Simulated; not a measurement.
# Na6P2InBiPd2, a composed functional: a self-consistent calculation at fixed positions

Program: an electronic-structure code (development build), plane waves with its own PAW datasets. The cell is a stack of two films. It was generated, and needn't be a real material.

## Input

Lengths are in Å, energies in eV and positions fractional. Keys for the starting density, mixing and convergence are left out.

```yaml
crystal:
  lattice:
    - [7.945617, 0.015201, -0.114648]
    - [-0.009517, -4.874446, 0.025902]
    - [-0.11252, -0.040604, 7.490959]
  atoms:
    - { symbol: Na, position: [0.113382, 0.724645, 0.134045] }
    - { symbol: Na, position: [0.627717, 0.633511, 0.07983] }
    - { symbol: Na, position: [0.465922, 0.160311, 0.301103] }
    - { symbol: Na, position: [0.956879, 0.69129, 0.522451] }
    - { symbol: Na, position: [0.820278, 0.166746, 0.316319] }
    - { symbol: Na, position: [0.277203, 0.632848, 0.517289] }
    - { symbol: P, position: [0.139344, 0.15993, 0.333205] }
    - { symbol: P, position: [0.64519, 0.672732, 0.524902] }
    - { symbol: In, position: [0.956081, 0.004241, 0.788487] }
    - { symbol: Bi, position: [0.488923, 0.965472, 0.825283] }
    - { symbol: Pd, position: [0.714313, 0.474623, 0.800669] }
    - { symbol: Pd, position: [0.187389, 0.481526, 0.829174] }
kpoints:
  mp_grid: { grid: [3, 4, 3], shift: [0.5, 0.0, 0.5] }
magnetization:
  spin_polarized: false
scf:
  occupations: { method: fermi_dirac }
  lower_state_search: "off"
hamiltonian:
  pseudopotentials: { kind: paw }
  xc: { exchange: r2scan, correlation: pbe }
basis:
  ecutwfc: 500
```

## Result

- Free energy: -42440.2450 eV per cell, -3536.6871 eV per atom (its zero depends on the PAW datasets)
- Energy extrapolated to zero smearing: -42440.1874 eV per cell
- Valence electrons: 128
- k-points at the start of the run: 19
- Spin: not polarised

Electrons near each atom are the smooth valence density's integral over a sphere (radii in Å: Na 1.40, P 1.39, In 1.40, Bi 1.40, Pd 1.40). The spheres may overlap, only waves up to 11 Å⁻¹ are summed, and the values aren't ionic charges.

| Atom | Electrons |
|---|---|
| Na 1 | 8.37 |
| Na 2 | 8.53 |
| Na 3 | 8.30 |
| Na 4 | 8.54 |
| Na 5 | 8.35 |
| Na 6 | 8.39 |
| P 7 | 4.36 |
| P 8 | 4.47 |
| In 9 | 11.29 |
| Bi 10 | 12.75 |
| Pd 11 | 17.30 |
| Pd 12 | 17.11 |

Long-wave Fourier components of the smooth valence density, as its integral over the cell times exp(-iG·r), in electrons:

| h k l | d, Å | Re | Im |
|---|---|---|---|
| 1 0 0 | 7.943 | 3.45 | 3.38 |
| 0 0 1 | 7.488 | 5.76 | 27.0 |
| 1 0 -1 | 5.530 | -3.48 | -0.48 |
| 1 0 1 | 5.370 | -8.71 | 3.59 |
| 0 1 0 | 4.874 | -14.7 | 11.2 |
| 1 -1 0 | 4.161 | -8.54 | -2.05 |
| 1 1 0 | 4.148 | 2.70 | 7.57 |
| 0 1 1 | 4.105 | -10.2 | -14.0 |
| 0 1 -1 | 4.065 | 2.09 | 14.3 |
| 2 0 0 | 3.971 | -3.62 | -15.2 |
| 0 0 2 | 3.744 | -24.0 | 26.1 |
| 1 -1 -1 | 3.676 | 8.34 | -0.39 |
| 1 1 -1 | 3.638 | -8.28 | -4.44 |
| 1 1 1 | 3.619 | 1.90 | -13.5 |

This state isn't known to be the ground state.
